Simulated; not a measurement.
# O3PbTi, r2SCAN +U with spin-orbit coupling: a self-consistent calculation at fixed positions

Program: an electronic-structure code (development build), plane waves with its own PAW datasets. The cell is strained, with displaced atoms. It was generated, and needn't be a real material.

## Input

Lengths are in Å, energies in eV and positions fractional. Keys for the starting density, mixing and convergence are left out.

```yaml
crystal:
  lattice:
    - [3.87925509, 0.01686173, 0.01279245]
    - [0.01686173, 3.86819821, 0.00866805]
    - [0.01354907, 0.00918073, 4.11963546]
  atoms:
    - { symbol: O, position: [0.50185672, 0.00913425, 0.60317355] }
    - { symbol: O, position: [0.01126949, 0.49016749, 0.60649914] }
    - { symbol: O, position: [0.48881422, 0.49963175, 0.15078589] }
    - { symbol: Pb, position: [0.0143874, 0.99376913, 0.99501406] }
    - { symbol: Ti, position: [0.50888643, 0.5229921, 0.52072984], spin: 1, spin_axis: [0.00329, 0.00223, 0.99999] }
kpoints:
  mp_grid: { grid: [5, 5, 5], shift: [0.5, 0.0, 0.0] }
magnetization:
  noncollinear: true
  spin_orbit: true
scf:
  occupations: { method: methfessel_paxton, width: 0.012 }
hamiltonian:
  pseudopotentials: { kind: paw_fr }
  xc: r2scan
  hubbard:
    projectors: all-electron-ortho-atomic
    sites: [{ species: Ti, l: d, u_eff: 1.64 }]
basis:
  ecutwfc: 500
```

## Result

- Free energy: -16098.8327 eV per cell, -3219.7665 eV per atom (its zero depends on the PAW datasets)
- Energy extrapolated to zero smearing: -16098.8327 eV per cell
- Valence electrons: 44
- k-points at the start of the run: 125
- Spin: spinor wavefunctions, with every site's spin moment under 0.01 μB

Electrons near each atom are the smooth valence density's integral over a sphere (radii in Å: O 0.95, Pb 1.40, Ti 1.40). The spheres may overlap, only waves up to 11 Å⁻¹ are summed, and the values aren't ionic charges.

| Atom | Electrons |
|---|---|
| O 1 | 5.77 |
| O 2 | 5.76 |
| O 3 | 5.99 |
| Pb 4 | 11.85 |
| Ti 5 | 13.07 |

Eigenvalues of the Hubbard occupation matrices (spin and orbital together):

- Ti 5 3d: 0.14 0.14 0.22 0.22 0.22 0.22 0.26 0.26 0.34 0.34

Long-wave Fourier components of the smooth valence density, as the integral over the cell of the density times exp(-iG·r), in electrons:

| h k l | d, Å | Re | Im |
|---|---|---|---|
| 0 0 1 | 4.120 | -4.38 | 3.57 |
| 1 0 0 | 3.879 | -4.35 | -1.02 |
| 0 1 0 | 3.868 | -4.24 | 0.96 |
| 1 0 1 | 2.833 | 11.2 | 1.92 |
| 0 1 1 | 2.826 | 11.3 | 2.47 |
| 1 0 -1 | 2.815 | 11.4 | -3.85 |
| 0 1 -1 | 2.814 | 10.9 | -3.06 |
| 1 1 0 | 2.751 | 9.06 | -1.03 |
| 1 -1 0 | 2.727 | 9.07 | 0.39 |
| 1 1 1 | 2.296 | 7.93 | -5.80 |
| 1 1 -1 | 2.280 | 7.44 | 7.31 |
| 1 -1 1 | 2.276 | 7.43 | -7.77 |
| 1 -1 -1 | 2.272 | 7.51 | 5.20 |
| 0 0 2 | 2.060 | 9.80 | -10.2 |

This state isn't known to be the ground state.
